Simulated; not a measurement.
# AgHg2Ti, PBE0: a self-consistent calculation at fixed positions

Program: an electronic-structure code (development build), plane waves with its own PAW datasets. The cell matches entry 1509376 of the Crystallography Open Database, at 0.994 times its volume per atom.

## Input

Lengths are in Å, energies in eV and positions fractional. Keys for the starting density, mixing and convergence are left out.

```yaml
crystal:
  lattice:
    - [4.141519, 0.0, 0.0]
    - [0.0, 4.141519, 0.0]
    - [0.0, 0.0, 4.051703]
  atoms:
    - { symbol: Ag, position: [0.0, 0.0, 0.0], spin: 0.0 }
    - { symbol: Hg, position: [0.0, 0.5, 0.5], spin: 0.0 }
    - { symbol: Hg, position: [0.5, 0.0, 0.5], spin: 0.0 }
    - { symbol: Ti, position: [0.5, 0.5, 0.0], spin: 1.0 }
kpoints:
  mp_grid: { grid: [4, 4, 5], shift: [0, 0, 0] }
magnetization:
  spin_polarized: true
scf:
  occupations: { method: fermi_dirac }
hamiltonian:
  pseudopotentials: { kind: paw }
  xc: pbe0
basis:
  ecutwfc: 420
```

## Result

- Free energy: -37719.5016 eV per cell, -9429.8754 eV per atom (its zero depends on the PAW datasets)
- Energy extrapolated to zero smearing: -37719.4970 eV per cell
- Valence electrons: 71
- k-points at the start of the run: 18
- Spin: collinear
- Total spin moment of the cell: about 2.2 μB

Electrons near each atom are the smooth valence density's integral over a sphere (radii in Å: Ag 1.40, Hg 1.40, Ti 1.40). The spheres may overlap, only waves up to 11 Å⁻¹ are summed, and the values aren't ionic charges. The spin moments are the program's own, from other spheres that don't overlap.

| Atom | Electrons | Spin moment, μB |
|---|---|---|
| Ag 1 | 18.27 | 0.08 |
| Hg 2 | 18.82 | 0.05 |
| Hg 3 | 18.82 | 0.05 |
| Ti 4 | 10.79 | 1.54 |

Long-wave Fourier components of the smooth valence density, as its integral over the cell times exp(-iG·r), in electrons:

| h k l | d, Å | Re | Im |
|---|---|---|---|
| 0 1 0 | 4.141 | 6.19 | 0.00 |
| 1 0 0 | 4.141 | 6.19 | 0.00 |
| 0 0 1 | 4.052 | -6.58 | 0.00 |
| 1 1 0 | 2.929 | -4.97 | 0.00 |
| 1 -1 0 | 2.929 | -4.97 | 0.00 |
| 0 1 1 | 2.896 | 5.30 | 0.00 |
| 0 1 -1 | 2.896 | 5.30 | 0.00 |
| 1 0 1 | 2.896 | 5.30 | 0.00 |
| 1 0 -1 | 2.896 | 5.30 | 0.00 |
| 1 1 1 | 2.373 | 35.8 | 0.00 |
| 1 1 -1 | 2.373 | 35.8 | 0.00 |
| 1 -1 1 | 2.373 | 35.8 | 0.00 |
| 1 -1 -1 | 2.373 | 35.8 | 0.00 |
| 0 2 0 | 2.071 | 30.1 | 0.00 |

This state isn't known to be the ground state.
